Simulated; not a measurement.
# Tl2K2O2Pb2Pd4Gd4, r2SCAN: a self-consistent calculation at fixed positions

Program: an electronic-structure code (development build), plane waves with its own PAW datasets. The cell is a stack of two films. It was generated, and needn't be a real material.

## Input

Lengths are in Å, energies in eV and positions fractional. Keys for the starting density, mixing and convergence are left out.

```yaml
crystal:
  lattice:
    - [3.646135, -0.013709, -0.014022]
    - [0.02627, -7.18952, 0.052513]
    - [-0.057142, -0.11167, 15.292706]
  atoms:
    - { symbol: Tl, position: [0.555073, 0.107163, 0.273559] }
    - { symbol: Tl, position: [0.034667, 0.311221, 0.097077] }
    - { symbol: K, position: [0.4981, 0.802943, 0.09121] }
    - { symbol: K, position: [0.050359, 0.633255, 0.26989] }
    - { symbol: O, position: [0.082473, 0.983096, 0.183811] }
    - { symbol: O, position: [0.566572, 0.484154, 0.179546] }
    - { symbol: Pb, position: [0.583168, 0.899017, 0.528045] }
    - { symbol: Pb, position: [0.657343, 0.400672, 0.815645] }
    - { symbol: Pd, position: [0.62996, 0.74928, 0.739922] }
    - { symbol: Pd, position: [0.618888, 0.265273, 0.611545] }
    - { symbol: Pd, position: [0.608475, 0.038813, 0.903407] }
    - { symbol: Pd, position: [0.579761, 0.512804, 0.473645] }
    - { symbol: Gd, position: [0.112477, 0.538544, 0.635309] }
    - { symbol: Gd, position: [0.072095, 0.094155, 0.719178] }
    - { symbol: Gd, position: [0.084892, 0.226486, 0.443052] }
    - { symbol: Gd, position: [0.078502, 0.743001, 0.918877] }
kpoints:
  mp_grid: { grid: [5, 3, 2], shift: [0.0, 0.5, 0.5] }
magnetization:
  spin_polarized: false
scf:
  occupations: { method: fermi_dirac, width: 0.0589 }
  lower_state_search: standard
hamiltonian:
  pseudopotentials: { kind: paw }
  xc: r2scan
basis:
  ecutwfc: 500
```

## Result

- Free energy: -116280.9420 eV per cell, -7267.5589 eV per atom (its zero depends on the PAW datasets)
- Energy extrapolated to zero smearing: -116280.8512 eV per cell
- Valence electrons: 228
- k-points at the start of the run: 15
- Spin: not polarised

Electrons near each atom are the smooth valence density's integral over a sphere (radii in Å: Tl 1.40, K 1.40, O 0.95, Pb 1.40, Pd 1.40, Gd 1.40). The spheres may overlap, only waves up to 11 Å⁻¹ are summed, and the values aren't ionic charges.

| Atom | Electrons |
|---|---|
| Tl 1 | 11.22 |
| Tl 2 | 11.17 |
| K 3 | 7.93 |
| K 4 | 7.90 |
| O 5 | 5.53 |
| O 6 | 5.53 |
| Pb 7 | 12.07 |
| Pb 8 | 12.15 |
| Pd 9 | 17.33 |
| Pd 10 | 17.57 |
| Pd 11 | 17.23 |
| Pd 12 | 17.35 |
| Gd 13 | 15.99 |
| Gd 14 | 15.95 |
| Gd 15 | 15.92 |
| Gd 16 | 15.92 |

Long-wave Fourier components of the smooth valence density, as its integral over the cell times exp(-iG·r), in electrons:

| h k l | d, Å | Re | Im |
|---|---|---|---|
| 0 0 1 | 15.291 | -21.9 | 39.9 |
| 0 0 2 | 7.646 | -4.46 | -12.0 |
| 0 1 0 | 7.189 | -0.91 | -11.9 |
| 0 1 1 | 6.543 | 11.0 | 23.3 |
| 0 1 -1 | 6.469 | 28.1 | 21.0 |
| 0 1 2 | 5.276 | -14.6 | 10.7 |
| 0 1 -2 | 5.199 | 1.34 | -17.6 |
| 0 0 3 | 5.097 | -20.5 | 7.48 |
| 0 1 3 | 4.187 | -3.13 | 12.6 |
| 0 1 -3 | 4.130 | 14.6 | -9.78 |
| 0 0 4 | 3.823 | 0.36 | 29.3 |
| 1 0 0 | 3.646 | -12.8 | 19.3 |
| 0 2 0 | 3.594 | -3.59 | -12.6 |
| 1 0 -1 | 3.553 | 25.4 | 1.91 |

This state isn't known to be the ground state.
